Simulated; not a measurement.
# Ag4F16Au4Cu, r2SCAN: a self-consistent calculation at fixed positions

Program: an electronic-structure code (development build), plane waves with its own PAW datasets. The cell is a crystal's, with a point defect. It was generated, and needn't be a real material. It carries a charge of -1 e.

## Input

Lengths are in Å, energies in eV and positions fractional. Keys for the starting density, mixing and convergence are left out.

```yaml
crystal:
  lattice:
    - [-2.928282, 2.943238, 5.454404]
    - [5.8257, 0.045235, -0.040742]
    - [3.018753, 8.800723, -5.390446]
  atoms:
    - { symbol: Ag, position: [0.395787, 0.271896, 0.88496] }
    - { symbol: Ag, position: [0.896518, 0.261978, 0.368244] }
    - { symbol: Ag, position: [0.092952, 0.762299, 0.629217] }
    - { symbol: Ag, position: [0.609208, 0.757222, 0.12022] }
    - { symbol: F, position: [0.164993, 0.081356, 0.379944] }
    - { symbol: F, position: [0.640048, 0.02627, 0.890934] }
    - { symbol: F, position: [0.384659, 0.203326, 0.640605] }
    - { symbol: F, position: [0.870546, 0.19526, 0.140542] }
    - { symbol: F, position: [0.489632, 0.716279, 0.727091] }
    - { symbol: F, position: [0.972134, 0.683964, 0.244999] }
    - { symbol: F, position: [0.241864, 0.573651, 0.471398] }
    - { symbol: F, position: [0.730443, 0.556612, 0.985889] }
    - { symbol: F, position: [0.121469, 0.805994, 0.848742] }
    - { symbol: F, position: [0.587577, 0.785196, 0.347276] }
    - { symbol: F, position: [0.348086, 0.954564, 0.108645] }
    - { symbol: F, position: [0.866641, 0.959473, 0.614911] }
    - { symbol: F, position: [0.263578, 0.462358, 0.008925] }
    - { symbol: F, position: [0.762158, 0.430734, 0.529074] }
    - { symbol: F, position: [0.017834, 0.27851, 0.76254] }
    - { symbol: F, position: [0.538061, 0.296262, 0.286422] }
    - { symbol: Au, position: [0.239125, 0.008261, 0.231233] }
    - { symbol: Au, position: [0.749428, 0.998074, 0.752247] }
    - { symbol: Au, position: [0.005978, 0.517736, 0.995793] }
    - { symbol: Au, position: [0.511299, 0.485355, 0.487394] }
    - { symbol: Cu, position: [0.575006, 0.212885, 0.113586] }
kpoints:
  mp_grid: { grid: [3, 4, 2], shift: [0.5, 0.0, 0.5] }
magnetization:
  spin_polarized: false
scf:
  occupations: { method: fermi_dirac, width: 0.0473 }
  lower_state_search: "off"
hamiltonian:
  pseudopotentials: { kind: paw }
  xc: r2scan
total_charge: -1
basis:
  ecutwfc: 500
```

## Result

- Free energy: -102628.4246 eV per cell, -4105.1370 eV per atom (its zero depends on the PAW datasets)
- Energy extrapolated to zero smearing: -102628.3799 eV per cell
- Valence electrons: 284
- k-points at the start of the run: 12
- Spin: not polarised

Electrons near each atom are the smooth valence density's integral over a sphere (radii in Å: Ag 1.40, F 0.96, Au 1.40, Cu 1.40). The spheres may overlap, only waves up to 11 Å⁻¹ are summed, and the values aren't ionic charges.

| Atom | Electrons |
|---|---|
| Ag 1 | 17.83 |
| Ag 2 | 17.79 |
| Ag 3 | 17.77 |
| Ag 4 | 17.82 |
| F 5 | 6.73 |
| F 6 | 6.78 |
| F 7 | 6.71 |
| F 8 | 6.75 |
| F 9 | 6.75 |
| F 10 | 6.73 |
| F 11 | 6.66 |
| F 12 | 6.77 |
| F 13 | 6.75 |
| F 14 | 6.75 |
| F 15 | 7.04 |
| F 16 | 6.76 |
| F 17 | 6.76 |
| F 18 | 6.78 |
| F 19 | 6.75 |
| F 20 | 6.71 |
| Au 21 | 18.52 |
| Au 22 | 18.63 |
| Au 23 | 18.31 |
| Au 24 | 18.35 |
| Cu 25 | 19.78 |

Long-wave Fourier components of the smooth valence density, as the integral over the cell of the density times exp(-iG·r), in electrons:

| h k l | d, Å | Re | Im |
|---|---|---|---|
| 0 0 1 | 10.276 | 17.3 | -13.5 |
| 1 0 0 | 6.183 | -15.4 | 9.45 |
| 1 0 -1 | 5.417 | -17.8 | -9.00 |
| 1 0 1 | 5.186 | -14.3 | 15.4 |
| 1 -1 -1 | 5.161 | -4.33 | -15.3 |
| 0 0 2 | 5.138 | 0.48 | -15.2 |
| 0 1 0 | 5.100 | 3.73 | -16.9 |
| 0 1 1 | 5.094 | -9.37 | -6.86 |
| 1 -1 0 | 5.064 | -8.28 | -15.9 |
| 1 -1 -2 | 4.263 | 16.5 | -16.9 |
| 0 1 -1 | 4.178 | 18.4 | -7.86 |
| 0 1 2 | 4.168 | -38.4 | -19.0 |
| 1 -1 1 | 4.103 | -36.5 | 3.05 |
| 1 0 -2 | 4.051 | -16.6 | -10.4 |

This state isn't known to be the ground state.
